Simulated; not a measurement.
# Fe6P3, PBE: a self-consistent calculation at fixed positions

Program: an electronic-structure code (development build), plane waves with its own PAW datasets. The cell is a slab in vacuum. It was generated, and needn't be a real material.

## Input

Lengths are in Å, energies in eV and positions fractional. Keys for the starting density, mixing and convergence are left out.

```yaml
crystal:
  lattice:
    - [6.149905, 0.0, 0.0]
    - [-0.068269, 3.458222, 0.0]
    - [0.0, 0.0, 13.368683]
  atoms:
    - { symbol: Fe, position: [0.488735, 0.999207, 0.370435] }
    - { symbol: Fe, position: [0.483172, 0.002382, 0.171635] }
    - { symbol: Fe, position: [0.08344, 0.987436, 0.263143] }
    - { symbol: Fe, position: [0.648065, 0.536987, 0.043669] }
    - { symbol: Fe, position: [0.714537, 0.549668, 0.248605] }
    - { symbol: Fe, position: [0.139295, 0.49434, 0.114267] }
    - { symbol: P, position: [0.37181, 0.463002, 0.268152] }
    - { symbol: P, position: [0.342905, 0.113322, 0.004539] }
    - { symbol: P, position: [0.873802, 0.876936, 0.142325] }
kpoints:
  mp_grid: { grid: [3, 5, 1], shift: [0.5, 0.5, 0.0] }
magnetization:
  spin_polarized: false
scf:
  occupations: { method: fermi_dirac }
  lower_state_search: "off"
hamiltonian:
  pseudopotentials: { kind: paw }
  xc: pbe
basis:
  ecutwfc: 420
```

## Result

- Free energy: -29143.1333 eV per cell, -3238.1259 eV per atom (its zero depends on the PAW datasets)
- Energy extrapolated to zero smearing: -29142.7079 eV per cell
- Valence electrons: 111
- k-points at the start of the run: 8
- Spin: not polarised

Electrons near each atom are the smooth valence density's integral over a sphere (radii in Å: Fe 1.40, P 1.39). The spheres may overlap, only waves up to 11 Å⁻¹ are summed, and the values aren't ionic charges.

| Atom | Electrons |
|---|---|
| Fe 1 | 15.44 |
| Fe 2 | 16.20 |
| Fe 3 | 15.78 |
| Fe 4 | 15.49 |
| Fe 5 | 16.16 |
| Fe 6 | 15.79 |
| P 7 | 5.34 |
| P 8 | 4.34 |
| P 9 | 5.46 |

Long-wave Fourier components of the smooth valence density, as its integral over the cell times exp(-iG·r), in electrons:

| h k l | d, Å | Re | Im |
|---|---|---|---|
| 0 0 1 | 13.369 | 29.6 | -79.7 |
| 0 0 2 | 6.684 | -24.8 | -21.1 |
| 1 0 0 | 6.149 | -21.1 | 1.51 |
| 1 0 1 | 5.586 | 0.48 | 12.9 |
| 1 0 -1 | 5.586 | 0.47 | -8.40 |
| 1 0 2 | 4.525 | -6.93 | -6.00 |
| 1 0 -2 | 4.525 | -5.06 | 8.46 |
| 0 0 3 | 4.456 | 2.91 | -0.64 |
| 1 0 3 | 3.608 | -12.5 | 17.8 |
| 1 0 -3 | 3.608 | -2.64 | -4.41 |
| 0 1 0 | 3.458 | 1.95 | 6.66 |
| 0 1 1 | 3.348 | -15.3 | -6.14 |
| 0 1 -1 | 3.348 | -26.8 | 9.72 |
| 0 0 4 | 3.342 | 2.63 | -8.10 |

This state isn't known to be the ground state.
